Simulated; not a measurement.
# Rh3NdBF8Pb2, PBE: a self-consistent calculation at fixed positions

Program: an electronic-structure code (development build), plane waves with its own PAW datasets. The cell is a stack of two films. It was generated, and needn't be a real material.

## Input

Lengths are in Å, energies in eV and positions fractional. Keys for the starting density, mixing and convergence are left out.

```yaml
crystal:
  lattice:
    - [4.232181, -0.037304, 0.007394]
    - [-0.037304, 4.368651, -0.000185]
    - [0.022499, -0.000564, 12.947602]
  atoms:
    - { symbol: Rh, position: [0.82781, 0.739038, 0.241332] }
    - { symbol: Rh, position: [0.284256, 0.723706, 0.070273] }
    - { symbol: Rh, position: [0.862331, 0.212171, 0.076245] }
    - { symbol: Nd, position: [0.275031, 0.205694, 0.2376] }
    - { symbol: B, position: [0.821788, 0.685486, 0.072997] }
    - { symbol: F, position: [0.620227, 0.254983, 0.571425] }
    - { symbol: F, position: [0.163225, 0.721435, 0.885489] }
    - { symbol: F, position: [0.197715, 0.750263, 0.559575] }
    - { symbol: F, position: [0.676035, 0.266381, 0.886908] }
    - { symbol: F, position: [0.706061, 0.752979, 0.423274] }
    - { symbol: F, position: [0.19068, 0.270857, 0.716551] }
    - { symbol: F, position: [0.147832, 0.213358, 0.407405] }
    - { symbol: F, position: [0.621431, 0.722803, 0.730906] }
    - { symbol: Pb, position: [0.110756, 0.711566, 0.406333] }
    - { symbol: Pb, position: [0.597165, 0.250912, 0.723121] }
kpoints:
  mp_grid: { grid: [4, 4, 2], shift: [0.5, 0.5, 0.0] }
magnetization:
  spin_polarized: false
scf:
  occupations: { method: fermi_dirac }
  lower_state_search: "off"
hamiltonian:
  pseudopotentials: { kind: paw }
  xc: pbe
basis:
  ecutwfc: 420
```

## Result

- Free energy: -56964.6800 eV per cell, -3797.6453 eV per atom (its zero depends on the PAW datasets)
- Energy extrapolated to zero smearing: -56964.3343 eV per cell
- Valence electrons: 152
- k-points at the start of the run: 16
- Spin: not polarised

Electrons near each atom are the smooth valence density's integral over a sphere (radii in Å: Rh 1.40, Nd 1.40, B 1.15, F 0.96, Pb 1.40). The spheres may overlap, only waves up to 11 Å⁻¹ are summed, and the values aren't ionic charges.

| Atom | Electrons |
|---|---|
| Rh 1 | 16.39 |
| Rh 2 | 16.19 |
| Rh 3 | 16.17 |
| Nd 4 | 11.68 |
| B 5 | 2.99 |
| F 6 | 6.68 |
| F 7 | 6.51 |
| F 8 | 6.66 |
| F 9 | 6.60 |
| F 10 | 6.91 |
| F 11 | 6.89 |
| F 12 | 6.77 |
| F 13 | 6.70 |
| Pb 14 | 12.96 |
| Pb 15 | 12.68 |

Long-wave Fourier components of the smooth valence density, as its integral over the cell times exp(-iG·r), in electrons:

| h k l | d, Å | Re | Im |
|---|---|---|---|
| 0 0 1 | 12.947 | 4.37 | -18.6 |
| 0 0 2 | 6.474 | -8.34 | -11.9 |
| 0 1 0 | 4.368 | -2.93 | 6.60 |
| 0 0 3 | 4.316 | 2.49 | -24.5 |
| 1 0 0 | 4.232 | 8.93 | -1.11 |
| 0 1 -1 | 4.139 | -19.3 | 0.03 |
| 0 1 1 | 4.139 | 19.3 | -8.76 |
| 1 0 1 | 4.027 | -2.19 | -19.5 |
| 1 0 -1 | 4.018 | 6.65 | 28.1 |
| 0 1 -2 | 3.621 | 10.9 | 11.8 |
| 0 1 2 | 3.621 | -11.2 | 7.68 |
| 1 0 2 | 3.548 | 13.0 | -2.45 |
| 1 0 -2 | 3.536 | 5.17 | -17.5 |
| 0 0 4 | 3.237 | 2.61 | 0.15 |

This state isn't known to be the ground state.
